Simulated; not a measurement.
# Sb2W2O8, a composed functional: a self-consistent calculation at fixed positions

Program: an electronic-structure code (development build), plane waves with its own PAW datasets. The cell is a known structure type with other elements put in, at an estimated volume. It was generated, and needn't be a real material.

## Input

Lengths are in Å, energies in eV and positions fractional. Keys for the starting density, mixing and convergence are left out.

```yaml
crystal:
  lattice:
    - [4.90312, 3.084386, 0.0]
    - [4.90312, -3.084386, 0.0]
    - [0.1962, 0.0, -4.906223]
  atoms:
    - { symbol: Sb, position: [0.259, 0.259, 0.5142] }
    - { symbol: Sb, position: [0.741, 0.741, 0.4858] }
    - { symbol: W, position: [0.7716, 0.2284, 0.0] }
    - { symbol: W, position: [0.2284, 0.7716, 0.0] }
    - { symbol: O, position: [0.3953, 0.9055, 0.6988] }
    - { symbol: O, position: [0.0945, 0.6047, 0.3012] }
    - { symbol: O, position: [0.6047, 0.0945, 0.3012] }
    - { symbol: O, position: [0.9055, 0.3953, 0.6988] }
    - { symbol: O, position: [0.1141, 0.1141, 0.2209] }
    - { symbol: O, position: [0.8859, 0.8859, 0.7791] }
    - { symbol: O, position: [0.4023, 0.4023, 0.8025] }
    - { symbol: O, position: [0.5977, 0.5977, 0.1975] }
kpoints:
  mp_grid: { grid: [4, 4, 4], shift: [0.5, 0.5, 0.5] }
magnetization:
  spin_polarized: false
scf:
  occupations: { method: fermi_dirac, width: 0.0298 }
  lower_state_search: "off"
hamiltonian:
  pseudopotentials: { kind: paw }
  xc:
    exchange: { pbe: { weight: 1.0, kappa: 1.047, mu: 0.2654 } }
    correlation: pbe
basis:
  ecutwfc: 420
```

## Result

- Free energy: -38545.8893 eV per cell, -3212.1574 eV per atom (its zero depends on the PAW datasets)
- Energy extrapolated to zero smearing: -38545.8760 eV per cell
- Valence electrons: 106
- k-points at the start of the run: 20
- Spin: not polarised

Electrons near each atom are the smooth valence density's integral over a sphere (radii in Å: Sb 1.40, W 1.40, O 0.95). The spheres may overlap, only waves up to 11 Å⁻¹ are summed, and the values aren't ionic charges.

| Atom | Electrons |
|---|---|
| Sb 1 | 13.61 |
| Sb 2 | 13.61 |
| W 3 | 12.45 |
| W 4 | 12.45 |
| O 5 | 5.80 |
| O 6 | 5.80 |
| O 7 | 5.80 |
| O 8 | 5.80 |
| O 9 | 5.73 |
| O 10 | 5.73 |
| O 11 | 5.73 |
| O 12 | 5.73 |

Long-wave Fourier components of the smooth valence density, as its integral over the cell times exp(-iG·r), in electrons:

| h k l | d, Å | Re | Im |
|---|---|---|---|
| 0 1 0 | 5.220 | 1.35 | 0.00 |
| 1 0 0 | 5.220 | 1.35 | 0.00 |
| 0 0 1 | 4.906 | -3.56 | 0.00 |
| 1 1 0 | 4.899 | -3.81 | 0.00 |
| 0 1 1 | 3.614 | 3.41 | 0.00 |
| 1 0 1 | 3.614 | 3.41 | 0.00 |
| 1 1 1 | 3.538 | 38.6 | 0.00 |
| 0 1 -1 | 3.538 | 0.85 | 0.00 |
| 1 0 -1 | 3.538 | 0.85 | 0.00 |
| 1 1 -1 | 3.400 | 39.2 | 0.00 |
| 1 -1 0 | 3.084 | 3.82 | 0.00 |
| 1 2 0 | 2.886 | 1.87 | 0.00 |
| 2 1 0 | 2.886 | 1.87 | 0.00 |
| 1 -1 1 | 2.611 | -17.9 | 0.00 |

This state isn't known to be the ground state.
